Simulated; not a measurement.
# Nb4O11K4, r2SCAN: a self-consistent calculation at fixed positions

Program: an electronic-structure code (development build), plane waves with its own PAW datasets. The cell is a crystal's, with a point defect. It was generated, and needn't be a real material.

## Input

Lengths are in Å, energies in eV and positions fractional. Keys for the starting density, mixing and convergence are left out.

```yaml
crystal:
  lattice:
    - [4.01997768, 4.01997768, 0.0]
    - [-4.01997768, 4.01997768, 0.0]
    - [0.0, 0.0, 8.03995536]
  atoms:
    - { symbol: Nb, position: [0.0, 0.0, 0.0] }
    - { symbol: Nb, position: [0.0, 0.0, 0.5] }
    - { symbol: Nb, position: [0.5, 0.5, 0.001687373], spin: 1.0 }
    - { symbol: Nb, position: [0.5, 0.5, 0.498312627], spin: 1.0 }
    - { symbol: O, position: [0.25, 0.75, 0.0] }
    - { symbol: O, position: [0.25, 0.75, 0.5] }
    - { symbol: O, position: [0.75, 0.25, 0.0] }
    - { symbol: O, position: [0.75, 0.25, 0.5] }
    - { symbol: O, position: [0.25, 0.25, 0.0] }
    - { symbol: O, position: [0.25, 0.25, 0.5] }
    - { symbol: O, position: [0.75, 0.75, 0.0] }
    - { symbol: O, position: [0.75, 0.75, 0.5] }
    - { symbol: O, position: [0.0, 0.0, 0.25] }
    - { symbol: O, position: [0.0, 0.0, 0.75] }
    - { symbol: O, position: [0.5, 0.5, 0.25] }
    - { symbol: K, position: [0.5, 0.0, 0.25] }
    - { symbol: K, position: [0.5, 0.0, 0.75] }
    - { symbol: K, position: [0.0, 0.5, 0.25] }
    - { symbol: K, position: [0.0, 0.5, 0.75] }
kpoints:
  mp_grid: { grid: [3, 3, 3], shift: [0.5, 0.5, 0.5] }
magnetization:
  spin_polarized: true
scf:
  occupations: { method: fermi_dirac, width: 0.0133 }
hamiltonian:
  pseudopotentials: { kind: paw }
  xc: r2scan
basis:
  ecutwfc: 500
```

## Result

- Free energy: -30699.4618 eV per cell, -1615.7611 eV per atom (its zero depends on the PAW datasets)
- Energy extrapolated to zero smearing: -30699.4606 eV per cell
- Valence electrons: 154
- k-points at the start of the run: 6
- Spin: collinear
- Total spin moment of the cell: about 1.1 μB

Electrons near each atom are the smooth valence density's integral over a sphere (radii in Å: Nb 1.40, O 0.95, K 1.40). The spheres may overlap, only waves up to 11 Å⁻¹ are summed, and the values aren't ionic charges. The spin moments are the program's own, from other spheres that don't overlap.

| Atom | Electrons | Spin moment, μB |
|---|---|---|
| Nb 1 | 11.82 | 0.01 |
| Nb 2 | 11.82 | 0.01 |
| Nb 3 | 11.66 | 0.10 |
| Nb 4 | 11.66 | 0.10 |
| O 5 | 5.76 | 0.00 |
| O 6 | 5.76 | 0.00 |
| O 7 | 5.76 | 0.00 |
| O 8 | 5.76 | 0.00 |
| O 9 | 5.76 | 0.00 |
| O 10 | 5.76 | 0.00 |
| O 11 | 5.76 | 0.00 |
| O 12 | 5.76 | 0.00 |
| O 13 | 5.77 | 0.00 |
| O 14 | 5.77 | 0.02 |
| O 15 | 5.75 | 0.05 |
| K 16 | 7.92 | 0.00 |
| K 17 | 7.92 | 0.01 |
| K 18 | 7.92 | 0.00 |
| K 19 | 7.92 | 0.01 |

Long-wave Fourier components of the smooth valence density, as its integral over the cell times exp(-iG·r), in electrons:

| h k l | d, Å | Re | Im |
|---|---|---|---|
| 0 0 1 | 8.040 | 0.00 | -6.11 |
| 0 1 0 | 5.685 | 5.66 | 0.00 |
| 1 0 0 | 5.685 | 5.66 | 0.00 |
| 0 1 1 | 4.642 | 0.00 | 5.63 |
| 0 1 -1 | 4.642 | 0.00 | -5.63 |
| 1 0 1 | 4.642 | 0.00 | 5.63 |
| 1 0 -1 | 4.642 | 0.00 | -5.63 |
| 0 0 2 | 4.020 | 34.8 | 0.00 |
| 1 1 0 | 4.020 | 24.4 | 0.00 |
| 1 -1 0 | 4.020 | 24.4 | 0.00 |
| 1 1 1 | 3.596 | 0.00 | -5.12 |
| 1 1 -1 | 3.596 | 0.00 | 5.12 |
| 1 -1 1 | 3.596 | 0.00 | -5.12 |
| 1 -1 -1 | 3.596 | 0.00 | 5.12 |

This state isn't known to be the ground state.
